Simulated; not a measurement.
# Bi6Cl2F8, a composed functional: a self-consistent calculation at fixed positions

Program: an electronic-structure code (development build), plane waves with its own PAW datasets. The cell is a known structure type with other elements put in, at an estimated volume. It was generated, and needn't be a real material.

## Input

Lengths are in Å, energies in eV and positions fractional. Keys for the starting density, mixing and convergence are left out.

```yaml
crystal:
  lattice:
    - [0.0, 5.765841, 0.0]
    - [5.814642, 0.0, 0.0]
    - [-2.655334, 2.882921, -9.477579]
  atoms:
    - { symbol: Bi, position: [0.7075, 0.25, 0.0] }
    - { symbol: Bi, position: [0.2925, 0.75, 0.0] }
    - { symbol: Bi, position: [0.35443, 0.0668, 0.70678] }
    - { symbol: Bi, position: [0.06121, 0.4332, 0.29322] }
    - { symbol: Bi, position: [0.64557, 0.9332, 0.29322] }
    - { symbol: Bi, position: [0.93879, 0.5668, 0.70678] }
    - { symbol: Cl, position: [0.5, 0.5, 0.5] }
    - { symbol: Cl, position: [0.0, 0.0, 0.5] }
    - { symbol: F, position: [0.1312, 0.3926, 0.8138] }
    - { symbol: F, position: [0.945, 0.1074, 0.1862] }
    - { symbol: F, position: [0.8688, 0.6074, 0.1862] }
    - { symbol: F, position: [0.055, 0.8926, 0.8138] }
    - { symbol: F, position: [0.6314, 0.5206, 0.8698] }
    - { symbol: F, position: [0.5012, 0.9794, 0.1302] }
    - { symbol: F, position: [0.3686, 0.4794, 0.1302] }
    - { symbol: F, position: [0.4988, 0.0206, 0.8698] }
kpoints:
  mp_grid: { grid: [3, 3, 2], shift: [0.0, 0.5, 0.5] }
magnetization:
  spin_polarized: false
scf:
  occupations: { method: gaussian, width: 0.2301 }
  lower_state_search: "off"
hamiltonian:
  pseudopotentials: { kind: paw }
  xc:
    exchange: { pbe: { weight: 1.0, kappa: 0.772, mu: 0.2626 } }
    correlation: pbe
basis:
  ecutwfc: 420
```

## Result

- Free energy: -83473.5642 eV per cell, -5217.0978 eV per atom (its zero depends on the PAW datasets)
- Energy extrapolated to zero smearing: -83473.4536 eV per cell
- Valence electrons: 160
- k-points at the start of the run: 9
- Spin: not polarised

Electrons near each atom are the smooth valence density's integral over a sphere (radii in Å: Bi 1.40, Cl 1.28, F 0.96). The spheres may overlap, only waves up to 11 Å⁻¹ are summed, and the values aren't ionic charges.

| Atom | Electrons |
|---|---|
| Bi 1 | 12.70 |
| Bi 2 | 12.70 |
| Bi 3 | 12.76 |
| Bi 4 | 12.76 |
| Bi 5 | 12.76 |
| Bi 6 | 12.76 |
| Cl 7 | 6.12 |
| Cl 8 | 6.13 |
| F 9 | 6.74 |
| F 10 | 6.74 |
| F 11 | 6.74 |
| F 12 | 6.74 |
| F 13 | 6.75 |
| F 14 | 6.75 |
| F 15 | 6.75 |
| F 16 | 6.75 |

Long-wave Fourier components of the smooth valence density, as its integral over the cell times exp(-iG·r), in electrons:

| h k l | d, Å | Re | Im |
|---|---|---|---|
| 0 0 1 | 9.478 | 28.9 | 0.00 |
| 1 0 0 | 5.516 | 0.53 | 0.00 |
| 1 0 1 | 5.516 | 0.52 | 0.00 |
| 0 0 2 | 4.739 | -24.0 | 0.00 |
| 1 0 2 | 4.259 | -27.5 | 0.00 |
| 1 0 -1 | 4.259 | -27.5 | 0.00 |
| 1 -1 1 | 4.093 | 14.3 | 0.00 |
| 1 1 0 | 4.093 | -14.3 | 0.00 |
| 1 1 1 | 3.784 | 24.5 | 0.00 |
| 1 -1 0 | 3.784 | -24.5 | 0.00 |
| 1 -1 2 | 3.733 | -6.58 | 0.00 |
| 1 1 -1 | 3.733 | 6.57 | 0.00 |
| 1 0 3 | 3.168 | -16.9 | 0.00 |
| 1 0 -2 | 3.168 | -16.9 | 0.00 |

This state isn't known to be the ground state.
